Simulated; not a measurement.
# Zr4O4S4, r2SCAN: a self-consistent calculation at fixed positions

Program: an electronic-structure code (development build), plane waves with its own PAW datasets. The cell matches entry 9009070 of the Crystallography Open Database, at 0.986 times its volume per atom.

## Input

Lengths are in Å, energies in eV and positions fractional. Keys for the starting density, mixing and convergence are left out.

```yaml
crystal:
  lattice:
    - [5.669422, 0.0, 0.0]
    - [0.0, 5.669422, 0.0]
    - [0.0, 0.0, 5.669422]
  atoms:
    - { symbol: Zr, position: [0.307, 0.307, 0.307] }
    - { symbol: Zr, position: [0.193, 0.693, 0.807] }
    - { symbol: Zr, position: [0.807, 0.193, 0.693] }
    - { symbol: Zr, position: [0.693, 0.807, 0.193] }
    - { symbol: O, position: [0.928, 0.928, 0.928] }
    - { symbol: O, position: [0.572, 0.072, 0.428] }
    - { symbol: O, position: [0.428, 0.572, 0.072] }
    - { symbol: O, position: [0.072, 0.428, 0.572] }
    - { symbol: S, position: [0.572, 0.572, 0.572] }
    - { symbol: S, position: [0.928, 0.428, 0.072] }
    - { symbol: S, position: [0.072, 0.928, 0.428] }
    - { symbol: S, position: [0.428, 0.072, 0.928] }
kpoints:
  mp_grid: { grid: [3, 3, 3], shift: [0.0, 0.0, 0.0] }
magnetization:
  spin_polarized: false
scf:
  occupations: { method: fermi_dirac }
  lower_state_search: "off"
hamiltonian:
  pseudopotentials: { kind: paw }
  xc: r2scan
basis:
  ecutwfc: 500
```

## Result

- Free energy: -22700.1022 eV per cell, -1891.6752 eV per atom (its zero depends on the PAW datasets)
- Energy extrapolated to zero smearing: -22700.1022 eV per cell
- Valence electrons: 96
- k-points at the start of the run: 4
- Spin: not polarised

Electrons near each atom are the smooth valence density's integral over a sphere (radii in Å: Zr 1.40, O 0.95, S 1.32). The spheres may overlap, only waves up to 11 Å⁻¹ are summed, and the values aren't ionic charges.

| Atom | Electrons |
|---|---|
| Zr 1 | 10.10 |
| Zr 2 | 10.10 |
| Zr 3 | 10.10 |
| Zr 4 | 10.10 |
| O 5 | 5.79 |
| O 6 | 5.79 |
| O 7 | 5.79 |
| O 8 | 5.79 |
| S 9 | 5.58 |
| S 10 | 5.58 |
| S 11 | 5.58 |
| S 12 | 5.58 |

Long-wave Fourier components of the smooth valence density, as its integral over the cell times exp(-iG·r), in electrons:

| h k l | d, Å | Re | Im |
|---|---|---|---|
| 0 1 1 | 4.009 | 0.00 | 12.0 |
| 0 1 -1 | 4.009 | 0.00 | 12.0 |
| 1 0 1 | 4.009 | 0.00 | 12.0 |
| 1 0 -1 | 4.009 | 0.00 | -12.0 |
| 1 1 0 | 4.009 | 0.00 | 12.0 |
| 1 -1 0 | 4.009 | 0.00 | 12.0 |
| 1 1 1 | 3.273 | 3.68 | 18.4 |
| 1 1 -1 | 3.273 | 3.68 | -18.4 |
| 1 -1 1 | 3.273 | 3.68 | -18.4 |
| 1 -1 -1 | 3.273 | 3.68 | 18.4 |
| 0 0 2 | 2.835 | 0.51 | 0.00 |
| 0 2 0 | 2.835 | 0.51 | 0.00 |
| 2 0 0 | 2.835 | 0.51 | 0.00 |
| 0 1 2 | 2.535 | 0.00 | 12.3 |

This state isn't known to be the ground state.
